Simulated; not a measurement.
# BPd3, a composed functional: a self-consistent calculation at fixed positions

Program: an electronic-structure code (development build), plane waves with its own PAW datasets. The cell is a crystal's, with a point defect. It was generated, and needn't be a real material.

## Input

Lengths are in Å, energies in eV and positions fractional. Keys for the starting density, mixing and convergence are left out.

```yaml
crystal:
  lattice:
    - [4.141281, -0.002865, 0.002249]
    - [-0.002865, 4.172467, 0.018531]
    - [0.002249, 0.018531, 4.196859]
  atoms:
    - { symbol: B, position: [0.501235, 0.505304, 0.520595] }
    - { symbol: Pd, position: [0.992637, 0.45287, 0.532006] }
    - { symbol: Pd, position: [0.500737, 0.983543, 0.452711] }
    - { symbol: Pd, position: [0.457015, 0.506168, 0.962923] }
kpoints:
  mp_grid: { grid: [4, 4, 4], shift: [0.0, 0.0, 0.5] }
magnetization:
  spin_polarized: false
scf:
  occupations: { method: fermi_dirac }
  lower_state_search: "off"
hamiltonian:
  pseudopotentials: { kind: paw }
  xc: { exchange: r2scan, correlation: pbe }
basis:
  ecutwfc: 500
```

## Result

- Free energy: -21111.1811 eV per cell, -5277.7953 eV per atom (its zero depends on the PAW datasets)
- Energy extrapolated to zero smearing: -21111.1538 eV per cell
- Valence electrons: 57
- k-points at the start of the run: 32
- Spin: not polarised

Electrons near each atom are the smooth valence density's integral over a sphere (radii in Å: B 1.15, Pd 1.40). The spheres may overlap, only waves up to 11 Å⁻¹ are summed, and the values aren't ionic charges.

| Atom | Electrons |
|---|---|
| B 1 | 3.50 |
| Pd 2 | 17.39 |
| Pd 3 | 17.34 |
| Pd 4 | 17.43 |

Long-wave Fourier components of the smooth valence density, as its integral over the cell times exp(-iG·r), in electrons:

| h k l | d, Å | Re | Im |
|---|---|---|---|
| 0 0 1 | 4.197 | -15.6 | 2.28 |
| 0 1 0 | 4.172 | -15.5 | -2.03 |
| 1 0 0 | 4.141 | -15.5 | -3.02 |
| 0 1 1 | 2.972 | -9.13 | -5.93 |
| 1 0 1 | 2.949 | -9.07 | -0.70 |
| 1 0 -1 | 2.946 | -10.3 | -6.38 |
| 0 1 -1 | 2.946 | -10.9 | 10.9 |
| 1 -1 0 | 2.941 | -10.2 | 7.56 |
| 1 1 0 | 2.937 | -9.72 | -2.42 |
| 1 -1 -1 | 2.415 | 26.8 | -3.69 |
| 1 1 1 | 2.414 | 25.8 | 9.47 |
| 1 -1 1 | 2.402 | 25.0 | 2.65 |
| 1 1 -1 | 2.398 | 25.9 | 2.89 |
| 0 0 2 | 2.098 | 21.6 | 4.80 |

This state isn't known to be the ground state.
